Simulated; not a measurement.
# CrO3Sr, PBE +U: a self-consistent calculation at fixed positions

Program: an electronic-structure code (development build), plane waves with its own PAW datasets. The cell is a known structure type with other elements put in, at an estimated volume. It was generated, and needn't be a real material.

## Input

Lengths are in Å, energies in eV and positions fractional. Keys for the starting density, mixing and convergence are left out.

```yaml
crystal:
  lattice:
    - [3.87589789, 0.0, 0.0]
    - [0.0, 3.87589789, 0.0]
    - [0.0, 0.0, 3.87589789]
  atoms:
    - { symbol: Cr, position: [0.0, 0.0, 0.0], spin: 2.0 }
    - { symbol: O, position: [0.5, 0.0, 0.0] }
    - { symbol: O, position: [0.0, 0.5, 0.0] }
    - { symbol: O, position: [0.0, 0.0, 0.5] }
    - { symbol: Sr, position: [0.5, 0.5, 0.5] }
kpoints:
  mp_grid: { grid: [5, 5, 5], shift: [0.0, 0.0, 0.0] }
magnetization:
  spin_polarized: true
scf:
  occupations: { method: gaussian, width: 0.0991 }
hamiltonian:
  pseudopotentials: { kind: paw }
  xc: pbe
  hubbard:
    projectors: all-electron-ortho-atomic
    sites: [{ species: Cr, l: d, u_eff: 1.62 }]
basis:
  ecutwfc: 420
```

## Result

- Free energy: -8627.1780 eV per cell, -1725.4356 eV per atom (its zero depends on the PAW datasets)
- Energy extrapolated to zero smearing: -8627.1689 eV per cell
- Valence electrons: 42
- k-points at the start of the run: 63 (the crystal's symmetry wasn't imposed)
- Spin: collinear
- Total spin moment of the cell: about 2.0 μB

Electrons near each atom are the smooth valence density's integral over a sphere (radii in Å: Cr 1.40, O 0.95, Sr 1.40). The spheres may overlap, only waves up to 11 Å⁻¹ are summed, and the values aren't ionic charges. The spin moments are the program's own, from other spheres that don't overlap.

| Atom | Electrons | Spin moment, μB |
|---|---|---|
| Cr 1 | 14.39 | 1.74 |
| O 2 | 5.70 | -0.03 |
| O 3 | 5.70 | -0.03 |
| O 4 | 5.70 | -0.03 |
| Sr 5 | 8.07 | 0.00 |

Eigenvalues of the Hubbard occupation matrices (spin up; spin down):

- Cr 1 3d: 0.38 0.38 0.64 0.90 0.90; 0.18 0.18 0.20 0.31 0.31

Long-wave Fourier components of the smooth valence density, as its integral over the cell times exp(-iG·r), in electrons:

| h k l | d, Å | Re | Im |
|---|---|---|---|
| 0 0 1 | 3.876 | 9.65 | 0.00 |
| 0 1 0 | 3.876 | 9.65 | 0.00 |
| 1 0 0 | 3.876 | 9.65 | 0.00 |
| 0 1 1 | 2.741 | 8.55 | 0.00 |
| 0 1 -1 | 2.741 | 8.51 | 0.00 |
| 1 0 1 | 2.741 | 8.55 | 0.00 |
| 1 0 -1 | 2.741 | 8.51 | 0.00 |
| 1 1 0 | 2.741 | 8.55 | 0.00 |
| 1 -1 0 | 2.741 | 8.51 | 0.00 |
| 1 1 1 | 2.238 | -6.11 | 0.00 |
| 1 1 -1 | 2.238 | -6.10 | 0.00 |
| 1 -1 1 | 2.238 | -6.10 | 0.00 |
| 1 -1 -1 | 2.238 | -6.10 | 0.00 |
| 0 0 2 | 1.938 | 17.1 | 0.00 |

This state isn't known to be the ground state.
